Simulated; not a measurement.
# Sm2Ni2O2P2, PBE: a self-consistent calculation at fixed positions

Program: an electronic-structure code (development build), plane waves with its own PAW datasets. The cell is a known structure type with other elements put in, then strained and with its atoms displaced. It was generated, and needn't be a real material.

## Input

Lengths are in Å, energies in eV and positions fractional. Keys for the starting density, mixing and convergence are left out.

```yaml
crystal:
  lattice:
    - [3.886475, -0.004323, -0.00463]
    - [-0.004323, 3.87947, -0.004908]
    - [-0.009268, -0.009825, 7.769724]
  atoms:
    - { symbol: Sm, position: [0.199834, 0.230346, 0.197753] }
    - { symbol: Sm, position: [0.810125, 0.783468, 0.821613] }
    - { symbol: Ni, position: [0.761657, 0.248623, 0.527699] }
    - { symbol: Ni, position: [0.169467, 0.789055, 0.488712] }
    - { symbol: O, position: [0.7533, 0.279823, 0.960937] }
    - { symbol: O, position: [0.300519, 0.72336, 0.013992] }
    - { symbol: P, position: [0.269731, 0.276096, 0.619764] }
    - { symbol: P, position: [0.753833, 0.712045, 0.400632] }
kpoints:
  mp_grid: { grid: [5, 5, 3], shift: [0.5, 0.0, 0.5] }
magnetization:
  spin_polarized: false
scf:
  occupations: { method: fermi_dirac }
  lower_state_search: "off"
hamiltonian:
  pseudopotentials: { kind: paw }
  xc: pbe
total_charge: -2
basis:
  ecutwfc: 420
```

## Result

- Free energy: -30784.1880 eV per cell, -3848.0235 eV per atom (its zero depends on the PAW datasets)
- Energy extrapolated to zero smearing: -30783.4838 eV per cell
- Valence electrons: 92
- k-points at the start of the run: 38
- Spin: not polarised

Electrons near each atom are the smooth valence density's integral over a sphere (radii in Å: Sm 1.40, Ni 1.38, O 0.95, P 1.39). The spheres may overlap, only waves up to 11 Å⁻¹ are summed, and the values aren't ionic charges.

| Atom | Electrons |
|---|---|
| Sm 1 | 13.90 |
| Sm 2 | 14.03 |
| Ni 3 | 18.98 |
| Ni 4 | 19.07 |
| O 5 | 5.70 |
| O 6 | 5.66 |
| P 7 | 5.56 |
| P 8 | 6.38 |

Long-wave Fourier components of the smooth valence density, as its integral over the cell times exp(-iG·r), in electrons:

| h k l | d, Å | Re | Im |
|---|---|---|---|
| 0 0 1 | 7.770 | -18.5 | 2.44 |
| 1 0 0 | 3.886 | 14.1 | 1.90 |
| 0 0 2 | 3.885 | 24.5 | 0.31 |
| 0 1 0 | 3.880 | 4.44 | -0.62 |
| 1 0 -1 | 3.479 | 12.4 | -0.75 |
| 0 1 -1 | 3.474 | 6.55 | 0.89 |
| 1 0 1 | 3.473 | -26.1 | -0.75 |
| 0 1 1 | 3.467 | -13.2 | 1.68 |
| 1 0 -2 | 2.751 | 12.0 | 0.59 |
| 1 -1 0 | 2.749 | -12.0 | -6.80 |
| 0 1 -2 | 2.749 | 17.1 | 1.70 |
| 1 0 2 | 2.744 | -7.69 | 4.36 |
| 1 1 0 | 2.743 | 17.4 | 2.17 |
| 0 1 2 | 2.742 | -17.2 | 3.24 |

This state isn't known to be the ground state.
